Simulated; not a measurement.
# S4SnHgCu2, PBE: a self-consistent calculation at fixed positions

Program: an electronic-structure code (development build), plane waves with its own PAW datasets. The cell is disordered. It was generated, and needn't be a real material.

## Input

Lengths are in Å, energies in eV and positions fractional. Keys for the starting density, mixing and convergence are left out.

```yaml
crystal:
  lattice:
    - [4.881203, -0.532778, -0.213434]
    - [0.518427, 6.455225, -0.441293]
    - [0.543834, 0.906553, 5.275145]
  atoms:
    - { symbol: S, position: [0.059057, 0.650142, 0.26531], spin: 0.0 }
    - { symbol: S, position: [0.875423, 0.028386, 0.932608], spin: 0.0 }
    - { symbol: S, position: [0.03219, 0.331151, 0.599839], spin: 0.0 }
    - { symbol: S, position: [0.4293, 0.221586, 0.876214], spin: 0.0 }
    - { symbol: Sn, position: [0.727702, 0.601125, 0.864401], spin: 0.0 }
    - { symbol: Hg, position: [0.760124, 0.998934, 0.435871], spin: 0.0 }
    - { symbol: Cu, position: [0.248386, 0.823912, 0.671551], spin: 1.0 }
    - { symbol: Cu, position: [0.543477, 0.442302, 0.390014], spin: 1.0 }
kpoints:
  mp_grid: { grid: [4, 3, 4], shift: [0.5, 0.0, 0.5] }
magnetization:
  spin_polarized: true
scf:
  occupations: { method: fermi_dirac, width: 0.0303 }
hamiltonian:
  pseudopotentials: { kind: paw }
  xc: pbe
total_charge: -2
basis:
  ecutwfc: 420
```

## Result

- Free energy: -36674.5637 eV per cell, -4584.3205 eV per atom (its zero depends on the PAW datasets)
- Energy extrapolated to zero smearing: -36674.5579 eV per cell
- Valence electrons: 98
- k-points at the start of the run: 24
- Spin: collinear, with every site's spin moment under 0.01 μB

Electrons near each atom are the smooth valence density's integral over a sphere (radii in Å: S 1.32, Sn 1.40, Hg 1.40, Cu 1.40). The spheres may overlap, only waves up to 11 Å⁻¹ are summed, and the values aren't ionic charges.

| Atom | Electrons |
|---|---|
| S 1 | 5.22 |
| S 2 | 5.29 |
| S 3 | 5.28 |
| S 4 | 5.24 |
| Sn 5 | 12.22 |
| Hg 6 | 18.68 |
| Cu 7 | 18.26 |
| Cu 8 | 18.20 |

Long-wave Fourier components of the smooth valence density, as its integral over the cell times exp(-iG·r), in electrons:

| h k l | d, Å | Re | Im |
|---|---|---|---|
| 0 1 0 | 6.449 | -0.08 | 10.8 |
| 0 0 1 | 5.343 | -26.2 | 9.39 |
| 1 0 0 | 4.909 | -9.21 | 13.7 |
| 0 1 1 | 4.357 | -18.6 | 7.75 |
| 1 -1 0 | 3.964 | 5.44 | -8.01 |
| 0 1 -1 | 3.909 | 7.63 | -6.70 |
| 1 1 0 | 3.851 | 24.0 | 6.49 |
| 1 0 1 | 3.694 | 21.3 | 4.80 |
| 1 0 -1 | 3.541 | -7.29 | -7.14 |
| 1 1 1 | 3.282 | 0.70 | -12.0 |
| 1 -1 -1 | 3.235 | -4.75 | 4.14 |
| 0 2 0 | 3.225 | 15.5 | 11.6 |
| 1 -1 1 | 3.134 | 10.9 | -19.8 |
| 1 1 -1 | 2.987 | -36.4 | -8.51 |

This state isn't known to be the ground state.
